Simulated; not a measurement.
# Sc2In2Ag4, a composed functional: a self-consistent calculation at fixed positions

Program: an electronic-structure code (development build), plane waves with its own PAW datasets. The cell is strained, with displaced atoms. It was generated, and needn't be a real material.

## Input

Lengths are in Å, energies in eV and positions fractional. Keys for the starting density, mixing and convergence are left out.

```yaml
crystal:
  lattice:
    - [-6.717123, 3.251078, 3.362347]
    - [3.306115, -0.002996, 3.26045]
    - [3.361028, 3.313921, -0.05791]
  atoms:
    - { symbol: Sc, position: [0.244379, 0.741366, 0.752575] }
    - { symbol: Sc, position: [0.746563, 0.249141, 0.255428] }
    - { symbol: In, position: [0.003381, 0.010432, 0.005012] }
    - { symbol: In, position: [0.498729, 0.508753, 0.500036] }
    - { symbol: Ag, position: [0.129488, 0.372623, 0.376044] }
    - { symbol: Ag, position: [0.625225, 0.88252, 0.868529] }
    - { symbol: Ag, position: [0.38152, 0.127178, 0.127356] }
    - { symbol: Ag, position: [0.865742, 0.625565, 0.624791] }
kpoints:
  mp_grid: { grid: [1, 3, 3], shift: [0, 0, 0] }
magnetization:
  spin_polarized: false
scf:
  occupations: { method: fermi_dirac }
hamiltonian:
  pseudopotentials: { kind: paw }
  xc:
    exchange: pbe
    correlation: pbe
    exx: [{ coeff: 0.295, omega: 0.416 }, { coeff: 0.099 }]
basis:
  ecutwfc: 420
```

## Result

The hybrid ran on the mesh above. Its free energy and density were then corrected to a 3×5×5 mesh, by adding the change that a PBE run showed between the two meshes.

- Free energy: -45855.4523 eV per cell, -5731.9315 eV per atom (its zero depends on the PAW datasets)
- Valence electrons: 124
- k-points at the start of the run: 5
- Spin: not polarised

Electrons near each atom are the smooth valence density's integral over a sphere (radii in Å: Sc 1.40, In 1.40, Ag 1.40). The spheres may overlap, only waves up to 11 Å⁻¹ are summed, and the values aren't ionic charges.

| Atom | Electrons |
|---|---|
| Sc 1 | 9.47 |
| Sc 2 | 9.49 |
| In 3 | 11.60 |
| In 4 | 11.63 |
| Ag 5 | 18.28 |
| Ag 6 | 18.27 |
| Ag 7 | 18.27 |
| Ag 8 | 18.27 |

Long-wave Fourier components of the smooth valence density, as the integral over the cell of the density times exp(-iG·r), in electrons:

| h k l | d, Å | Re | Im |
|---|---|---|---|
| 1 0 0 | 7.665 | -1.46 | 0.56 |
| 0 0 1 | 4.014 | -0.82 | 0.03 |
| 1 -1 -1 | 4.004 | -0.78 | -0.21 |
| 0 1 0 | 3.967 | 0.15 | -0.88 |
| 1 0 -1 | 3.884 | 4.70 | -0.64 |
| 2 0 0 | 3.833 | 1.89 | -1.23 |
| 1 -1 0 | 3.800 | 3.70 | 1.00 |
| 0 1 1 | 3.794 | 2.73 | -1.45 |
| 2 -1 -1 | 3.345 | -24.1 | 1.72 |
| 1 1 0 | 3.300 | -24.2 | 0.54 |
| 1 0 1 | 3.299 | -24.1 | -0.43 |
| 2 0 -1 | 3.092 | 1.63 | 1.43 |
| 2 -1 0 | 3.028 | 2.84 | 0.31 |
| 1 1 1 | 3.007 | 0.69 | 0.45 |

This state isn't known to be the ground state.
